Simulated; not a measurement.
# O6Pr2Cs4, PBE: a self-consistent calculation at fixed positions

Program: an electronic-structure code (development build), plane waves with its own PAW datasets. The cell is strained, with displaced atoms. It was generated, and needn't be a real material.

## Input

Lengths are in Å, energies in eV and positions fractional. Keys for the starting density, mixing and convergence are left out.

```yaml
crystal:
  lattice:
    - [5.827494, 3.934827, 0.009387]
    - [5.824121, -3.929818, -0.002493]
    - [-0.003863, -0.009888, -6.514398]
  atoms:
    - { symbol: O, position: [0.115708, 0.127753, 0.999863] }
    - { symbol: O, position: [0.879228, 0.873783, 0.504894] }
    - { symbol: O, position: [0.8888, 0.882668, 0.996508] }
    - { symbol: O, position: [0.117398, 0.123231, 0.5101] }
    - { symbol: Pr, position: [0.077808, 0.910635, 0.751184] }
    - { symbol: Pr, position: [0.922413, 0.093128, 0.248234] }
    - { symbol: Cs, position: [0.473884, 0.193706, 0.753584] }
    - { symbol: Cs, position: [0.530118, 0.806045, 0.266245] }
    - { symbol: Cs, position: [0.806298, 0.531899, 0.757138] }
    - { symbol: Cs, position: [0.195027, 0.47822, 0.242631] }
    - { symbol: O, position: [0.357225, 0.641305, 0.832778] }
    - { symbol: O, position: [0.644476, 0.353598, 0.325471] }
kpoints:
  mp_grid: { grid: [3, 3, 3], shift: [0.5, 0.5, 0.0] }
magnetization:
  spin_polarized: false
scf:
  occupations: { method: fermi_dirac }
  lower_state_search: "off"
hamiltonian:
  pseudopotentials: { kind: paw }
  xc: pbe
basis:
  ecutwfc: 420
```

## Result

- Free energy: -39967.8417 eV per cell, -3330.6535 eV per atom (its zero depends on the PAW datasets)
- Energy extrapolated to zero smearing: -39967.5370 eV per cell
- Valence electrons: 98
- k-points at the start of the run: 14
- Spin: not polarised

Electrons near each atom are the smooth valence density's integral over a sphere (radii in Å: O 0.95, Pr 1.40, Cs 1.40). The spheres may overlap, only waves up to 11 Å⁻¹ are summed, and the values aren't ionic charges.

| Atom | Electrons |
|---|---|
| O 1 | 5.61 |
| O 2 | 5.60 |
| O 3 | 5.64 |
| O 4 | 5.60 |
| Pr 5 | 10.72 |
| Pr 6 | 10.67 |
| Cs 7 | 6.70 |
| Cs 8 | 6.70 |
| Cs 9 | 6.70 |
| Cs 10 | 6.70 |
| O 11 | 5.52 |
| O 12 | 5.53 |

Long-wave Fourier components of the smooth valence density, as its integral over the cell times exp(-iG·r), in electrons:

| h k l | d, Å | Re | Im |
|---|---|---|---|
| 1 0 0 | 6.521 | 19.7 | 0.13 |
| 0 1 0 | 6.516 | 18.1 | -0.09 |
| 0 0 1 | 6.514 | 0.51 | 0.62 |
| 1 1 0 | 5.826 | 20.0 | 0.15 |
| 1 0 -1 | 4.616 | -6.79 | -5.09 |
| 0 1 1 | 4.611 | -9.37 | 3.86 |
| 0 1 -1 | 4.603 | 8.13 | 2.67 |
| 1 0 1 | 4.601 | 8.42 | -4.10 |
| 1 1 -1 | 4.345 | 2.15 | 0.77 |
| 1 1 1 | 4.340 | -0.35 | 0.18 |
| 1 -1 0 | 3.932 | 22.9 | 0.32 |
| 2 1 0 | 3.484 | 3.80 | -0.36 |
| 1 2 0 | 3.481 | 1.16 | -0.50 |
| 1 -1 -1 | 3.371 | -17.4 | 3.34 |

This state isn't known to be the ground state.
